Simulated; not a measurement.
# VF6Cs2Tl, PBE: a self-consistent calculation at fixed positions

Program: an electronic-structure code (development build), plane waves with its own PAW datasets. The cell is strained, with displaced atoms. It was generated, and needn't be a real material.

## Input

Lengths are in Å, energies in eV and positions fractional. Keys for the starting density, mixing and convergence are left out.

```yaml
crystal:
  lattice:
    - [0.024507, 4.528866, 4.557619]
    - [4.520877, 0.03613, 4.545996]
    - [4.511339, 4.507705, 0.045668]
  atoms:
    - { symbol: V, position: [0.980348, 0.0009, 0.007855] }
    - { symbol: F, position: [0.781375, 0.176831, 0.233144] }
    - { symbol: F, position: [0.209886, 0.793593, 0.227383] }
    - { symbol: F, position: [0.21896, 0.802755, 0.78494] }
    - { symbol: F, position: [0.791542, 0.210632, 0.788798] }
    - { symbol: F, position: [0.186767, 0.217549, 0.783935] }
    - { symbol: F, position: [0.794958, 0.796644, 0.190986] }
    - { symbol: Cs, position: [0.286371, 0.240158, 0.215681] }
    - { symbol: Cs, position: [0.735795, 0.740851, 0.749844] }
    - { symbol: Tl, position: [0.48234, 0.509269, 0.490061] }
kpoints:
  mp_grid: { grid: [4, 4, 4], shift: [0.5, 0.5, 0.5] }
magnetization:
  spin_polarized: false
scf:
  occupations: { method: fermi_dirac }
  lower_state_search: "off"
hamiltonian:
  pseudopotentials: { kind: paw }
  xc: pbe
basis:
  ecutwfc: 420
```

## Result

- Free energy: -30556.6281 eV per cell, -3055.6628 eV per atom (its zero depends on the PAW datasets)
- Energy extrapolated to zero smearing: -30556.4421 eV per cell
- Valence electrons: 86
- k-points at the start of the run: 32
- Spin: not polarised

Electrons near each atom are the smooth valence density's integral over a sphere (radii in Å: V 1.40, F 0.96, Cs 1.40, Tl 1.40). The spheres may overlap, only waves up to 11 Å⁻¹ are summed, and the values aren't ionic charges.

| Atom | Electrons |
|---|---|
| V 1 | 13.88 |
| F 2 | 6.76 |
| F 3 | 6.71 |
| F 4 | 6.73 |
| F 5 | 6.74 |
| F 6 | 6.72 |
| F 7 | 6.77 |
| Cs 8 | 6.71 |
| Cs 9 | 6.70 |
| Tl 10 | 11.19 |

Long-wave Fourier components of the smooth valence density, as its integral over the cell times exp(-iG·r), in electrons:

| h k l | d, Å | Re | Im |
|---|---|---|---|
| 1 1 1 | 5.250 | 12.1 | -0.17 |
| 1 0 0 | 5.212 | 8.90 | 0.51 |
| 0 1 0 | 5.194 | 12.3 | 0.65 |
| 0 0 1 | 5.179 | 10.2 | -0.91 |
| 1 1 0 | 4.529 | 23.8 | 2.21 |
| 0 1 1 | 4.504 | 23.9 | -2.74 |
| 1 0 1 | 4.500 | 22.8 | 3.58 |
| 2 1 1 | 3.212 | 14.3 | 2.91 |
| 1 2 1 | 3.205 | 16.0 | 0.05 |
| 1 1 2 | 3.188 | 13.3 | 6.52 |
| 1 0 -1 | 3.182 | 13.7 | 0.79 |
| 1 -1 0 | 3.178 | 14.2 | 3.14 |
| 0 1 -1 | 3.172 | 13.6 | 1.33 |
| 2 2 1 | 2.744 | -0.20 | -0.28 |

This state isn't known to be the ground state.
